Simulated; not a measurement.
# Sr3Cr2O8, r2SCAN: a self-consistent calculation at fixed positions

Program: an electronic-structure code (development build), plane waves with its own PAW datasets. The cell is strained, with displaced atoms. It was generated, and needn't be a real material.

## Input

Lengths are in Å, energies in eV and positions fractional. Keys for the starting density, mixing and convergence are left out.

```yaml
crystal:
  lattice:
    - [2.817522, 4.873231, 0.001961]
    - [-2.809447, 4.868569, 0.001292]
    - [-0.001882, -3.244991, 6.821873]
  atoms:
    - { symbol: Sr, position: [0.99992, 0.992617, 0.997696] }
    - { symbol: Sr, position: [0.2224, 0.18429, 0.615208] }
    - { symbol: Sr, position: [0.816472, 0.793522, 0.386051] }
    - { symbol: Cr, position: [0.394503, 0.425461, 0.220886] }
    - { symbol: Cr, position: [0.593879, 0.599952, 0.788628] }
    - { symbol: O, position: [0.31072, 0.3105, 0.964562] }
    - { symbol: O, position: [0.68512, 0.654212, 0.031996] }
    - { symbol: O, position: [0.729051, 0.220938, 0.692391] }
    - { symbol: O, position: [0.727187, 0.730845, 0.689093] }
    - { symbol: O, position: [0.240114, 0.729917, 0.702736] }
    - { symbol: O, position: [0.245125, 0.78663, 0.300596] }
    - { symbol: O, position: [0.770566, 0.27521, 0.312562] }
    - { symbol: O, position: [0.270831, 0.252789, 0.309904] }
kpoints:
  mp_grid: { grid: [4, 4, 3], shift: [0.5, 0.0, 0.5] }
magnetization:
  spin_polarized: false
scf:
  occupations: { method: fermi_dirac, width: 0.1046 }
  lower_state_search: "off"
hamiltonian:
  pseudopotentials: { kind: paw }
  xc: r2scan
basis:
  ecutwfc: 500
```

## Result

- Free energy: -21992.3223 eV per cell, -1691.7171 eV per atom (its zero depends on the PAW datasets)
- Energy extrapolated to zero smearing: -21992.1283 eV per cell
- Valence electrons: 106
- k-points at the start of the run: 24
- Spin: not polarised

Electrons near each atom are the smooth valence density's integral over a sphere (radii in Å: Sr 1.40, Cr 1.40, O 0.95). The spheres may overlap, only waves up to 11 Å⁻¹ are summed, and the values aren't ionic charges.

| Atom | Electrons |
|---|---|
| Sr 1 | 7.98 |
| Sr 2 | 8.03 |
| Sr 3 | 8.01 |
| Cr 4 | 15.16 |
| Cr 5 | 15.77 |
| O 6 | 5.66 |
| O 7 | 5.73 |
| O 8 | 5.65 |
| O 9 | 5.69 |
| O 10 | 5.73 |
| O 11 | 5.73 |
| O 12 | 5.65 |
| O 13 | 5.64 |

Long-wave Fourier components of the smooth valence density, as its integral over the cell times exp(-iG·r), in electrons:

| h k l | d, Å | Re | Im |
|---|---|---|---|
| 0 0 1 | 6.823 | 0.40 | 0.21 |
| 1 0 0 | 4.744 | -12.8 | -1.30 |
| 1 1 -1 | 4.738 | -14.1 | -0.16 |
| 0 1 0 | 4.737 | -13.1 | 1.40 |
| 1 0 -1 | 4.401 | 8.62 | 2.26 |
| 1 1 0 | 4.399 | 8.14 | -0.84 |
| 0 1 -1 | 4.397 | 5.64 | -0.38 |
| 1 0 1 | 3.531 | -15.5 | -2.43 |
| 0 1 1 | 3.528 | -16.1 | 1.88 |
| 1 1 -2 | 3.527 | -15.9 | -0.73 |
| 0 0 2 | 3.412 | -24.6 | 1.78 |
| 1 1 1 | 3.135 | 20.7 | -2.16 |
| 1 0 -2 | 3.135 | 20.3 | 0.68 |
| 0 1 -2 | 3.133 | 19.2 | -1.12 |

This state isn't known to be the ground state.
